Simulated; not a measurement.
# KIn3Ga2S8Zn6Se6, a composed functional: a self-consistent calculation at fixed positions

Program: an electronic-structure code (development build), plane waves with its own PAW datasets. The cell is a stack of two films. It was generated, and needn't be a real material.

## Input

Lengths are in Å, energies in eV and positions fractional. Keys for the starting density, mixing and convergence are left out.

```yaml
crystal:
  lattice:
    - [7.278582, 0.300528, 0.26228]
    - [-0.276486, -6.595117, 0.056135]
    - [0.491617, -0.114369, 13.042487]
  atoms:
    - { symbol: K, position: [0.277591, 0.463461, 0.046184] }
    - { symbol: In, position: [0.836702, 0.943094, 0.024175] }
    - { symbol: In, position: [0.08612, 0.92439, 0.285124] }
    - { symbol: In, position: [0.57048, 0.961972, 0.307206] }
    - { symbol: Ga, position: [0.853466, 0.517157, 0.210521] }
    - { symbol: Ga, position: [0.342796, 0.375514, 0.398964] }
    - { symbol: S, position: [0.829786, 0.175366, 0.189282] }
    - { symbol: S, position: [0.357523, 0.653619, 0.381923] }
    - { symbol: S, position: [0.075341, 0.71998, 0.116256] }
    - { symbol: S, position: [0.808229, 0.679347, 0.379641] }
    - { symbol: S, position: [0.549677, 0.704341, 0.129132] }
    - { symbol: S, position: [0.095913, 0.204539, 0.475259] }
    - { symbol: S, position: [0.53249, 0.192517, 0.480171] }
    - { symbol: S, position: [0.328982, 0.158181, 0.254479] }
    - { symbol: Zn, position: [0.0446, 0.932632, 0.582732] }
    - { symbol: Zn, position: [0.081682, 0.495385, 0.759512] }
    - { symbol: Zn, position: [0.111079, 0.883703, 0.90143] }
    - { symbol: Zn, position: [0.55169, 0.637823, 0.626366] }
    - { symbol: Zn, position: [0.569868, 0.129352, 0.753496] }
    - { symbol: Zn, position: [0.580031, 0.610339, 0.884948] }
    - { symbol: Se, position: [0.468304, 0.914147, 0.602764] }
    - { symbol: Se, position: [0.449218, 0.464136, 0.749205] }
    - { symbol: Se, position: [0.464936, 0.932255, 0.921011] }
    - { symbol: Se, position: [0.965925, 0.624441, 0.623118] }
    - { symbol: Se, position: [0.976977, 0.117356, 0.737781] }
    - { symbol: Se, position: [0.969375, 0.614784, 0.919438] }
kpoints:
  mp_grid: { grid: [3, 3, 2], shift: [0.0, 0.0, 0.5] }
magnetization:
  spin_polarized: false
scf:
  occupations: { method: fermi_dirac, width: 0.0239 }
  lower_state_search: "off"
hamiltonian:
  pseudopotentials: { kind: paw }
  xc: { exchange: r2scan, correlation: pbesol }
basis:
  ecutwfc: 500
```

## Result

- Free energy: -86160.7849 eV per cell, -3313.8763 eV per atom (its zero depends on the PAW datasets)
- Energy extrapolated to zero smearing: -86160.7718 eV per cell
- Valence electrons: 290
- k-points at the start of the run: 9
- Spin: not polarised

Electrons near each atom are the smooth valence density's integral over a sphere (radii in Å: K 1.40, In 1.40, Ga 1.40, S 1.32, Zn 1.40, Se 1.40). The spheres may overlap, only waves up to 11 Å⁻¹ are summed, and the values aren't ionic charges.

| Atom | Electrons |
|---|---|
| K 1 | 8.02 |
| In 2 | 11.43 |
| In 3 | 11.39 |
| In 4 | 11.31 |
| Ga 5 | 11.95 |
| Ga 6 | 13.02 |
| S 7 | 5.39 |
| S 8 | 5.80 |
| S 9 | 5.51 |
| S 10 | 5.19 |
| S 11 | 5.24 |
| S 12 | 5.44 |
| S 13 | 5.33 |
| S 14 | 5.59 |
| Zn 15 | 11.60 |
| Zn 16 | 11.44 |
| Zn 17 | 11.72 |
| Zn 18 | 12.02 |
| Zn 19 | 11.05 |
| Zn 20 | 11.17 |
| Se 21 | 15.37 |
| Se 22 | 15.53 |
| Se 23 | 15.09 |
| Se 24 | 15.35 |
| Se 25 | 15.01 |
| Se 26 | 15.55 |

Long-wave Fourier components of the smooth valence density, as its integral over the cell times exp(-iG·r), in electrons:

| h k l | d, Å | Re | Im |
|---|---|---|---|
| 0 0 1 | 13.014 | 0.08 | 42.0 |
| 1 0 0 | 7.244 | 1.99 | -5.97 |
| 0 1 0 | 6.577 | 5.20 | 42.5 |
| 1 0 1 | 6.541 | 17.2 | 8.92 |
| 0 0 2 | 6.507 | -26.5 | 5.94 |
| 1 0 -1 | 6.138 | 10.2 | 15.5 |
| 0 1 1 | 5.922 | -11.9 | 8.58 |
| 0 1 -1 | 5.819 | 3.86 | 26.9 |
| 1 -1 0 | 5.087 | 5.49 | -7.55 |
| 1 0 2 | 5.032 | 15.9 | -24.6 |
| 1 -1 1 | 4.796 | -17.5 | -2.23 |
| 1 -1 -1 | 4.682 | -3.71 | 5.34 |
| 1 1 0 | 4.678 | -14.4 | 13.0 |
| 0 1 2 | 4.677 | 17.5 | 28.5 |

This state isn't known to be the ground state.
